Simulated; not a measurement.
# Ca4Ga4Pt4, r2SCAN: a self-consistent calculation at fixed positions

Program: an electronic-structure code (development build), plane waves with its own PAW datasets. The cell is disordered. It was generated, and needn't be a real material.

## Input

Lengths are in Å, energies in eV and positions fractional. Keys for the starting density, mixing and convergence are left out.

```yaml
crystal:
  lattice:
    - [7.313734, 0.687694, -1.219936]
    - [0.30782, 4.659143, 0.553326]
    - [1.268515, 0.493455, 7.60692]
  atoms:
    - { symbol: Ca, position: [0.580842, 0.768373, 0.148021] }
    - { symbol: Ca, position: [0.83403, 0.257979, 0.004748] }
    - { symbol: Ca, position: [0.563257, 0.693672, 0.721803] }
    - { symbol: Ca, position: [0.150346, 0.707691, 0.961077] }
    - { symbol: Ga, position: [0.689232, 0.351298, 0.464037] }
    - { symbol: Ga, position: [0.177061, 0.835406, 0.307791] }
    - { symbol: Ga, position: [0.877559, 0.989226, 0.70088] }
    - { symbol: Ga, position: [0.847816, 0.86856, 0.397495] }
    - { symbol: Pt, position: [0.037997, 0.459948, 0.659393] }
    - { symbol: Pt, position: [0.343516, 0.302858, 0.466877] }
    - { symbol: Pt, position: [0.007422, 0.376718, 0.321338] }
    - { symbol: Pt, position: [0.351246, 0.20465, 0.832469] }
kpoints:
  mp_grid: { grid: [3, 4, 3], shift: [0.5, 0.5, 0.5] }
magnetization:
  spin_polarized: false
scf:
  occupations: { method: fermi_dirac, width: 0.0532 }
  lower_state_search: "off"
hamiltonian:
  pseudopotentials: { kind: paw }
  xc: r2scan
basis:
  ecutwfc: 500
```

## Result

- Free energy: -72598.8524 eV per cell, -6049.9044 eV per atom (its zero depends on the PAW datasets)
- Energy extrapolated to zero smearing: -72598.8214 eV per cell
- Valence electrons: 164
- k-points at the start of the run: 18
- Spin: not polarised

Electrons near each atom are the smooth valence density's integral over a sphere (radii in Å: Ca 1.40, Ga 1.40, Pt 1.40). The spheres may overlap, only waves up to 11 Å⁻¹ are summed, and the values aren't ionic charges.

| Atom | Electrons |
|---|---|
| Ca 1 | 8.44 |
| Ca 2 | 8.52 |
| Ca 3 | 8.48 |
| Ca 4 | 8.52 |
| Ga 5 | 12.20 |
| Ga 6 | 12.01 |
| Ga 7 | 12.23 |
| Ga 8 | 12.29 |
| Pt 9 | 17.03 |
| Pt 10 | 16.92 |
| Pt 11 | 17.11 |
| Pt 12 | 16.93 |

Long-wave Fourier components of the smooth valence density, as the integral over the cell of the density times exp(-iG·r), in electrons:

| h k l | d, Å | Re | Im |
|---|---|---|---|
| 0 0 1 | 7.586 | -32.5 | 3.77 |
| 1 0 0 | 7.375 | 23.8 | -4.95 |
| 1 0 -1 | 5.343 | -13.6 | 2.28 |
| 1 0 1 | 5.234 | -7.33 | -13.5 |
| 0 1 0 | 4.572 | -11.4 | -17.8 |
| 0 1 1 | 4.295 | 23.0 | 14.2 |
| 1 1 0 | 4.151 | -14.0 | 10.1 |
| 1 1 1 | 3.918 | -4.72 | -24.0 |
| 0 0 2 | 3.793 | -8.13 | 24.2 |
| 2 0 0 | 3.688 | 1.84 | 11.2 |
| 1 -1 0 | 3.666 | 2.07 | 4.10 |
| 0 1 -1 | 3.622 | 0.60 | 11.5 |
| 1 -1 -1 | 3.535 | -9.47 | -8.30 |
| 1 1 -1 | 3.416 | 16.2 | -0.72 |

This state isn't known to be the ground state.
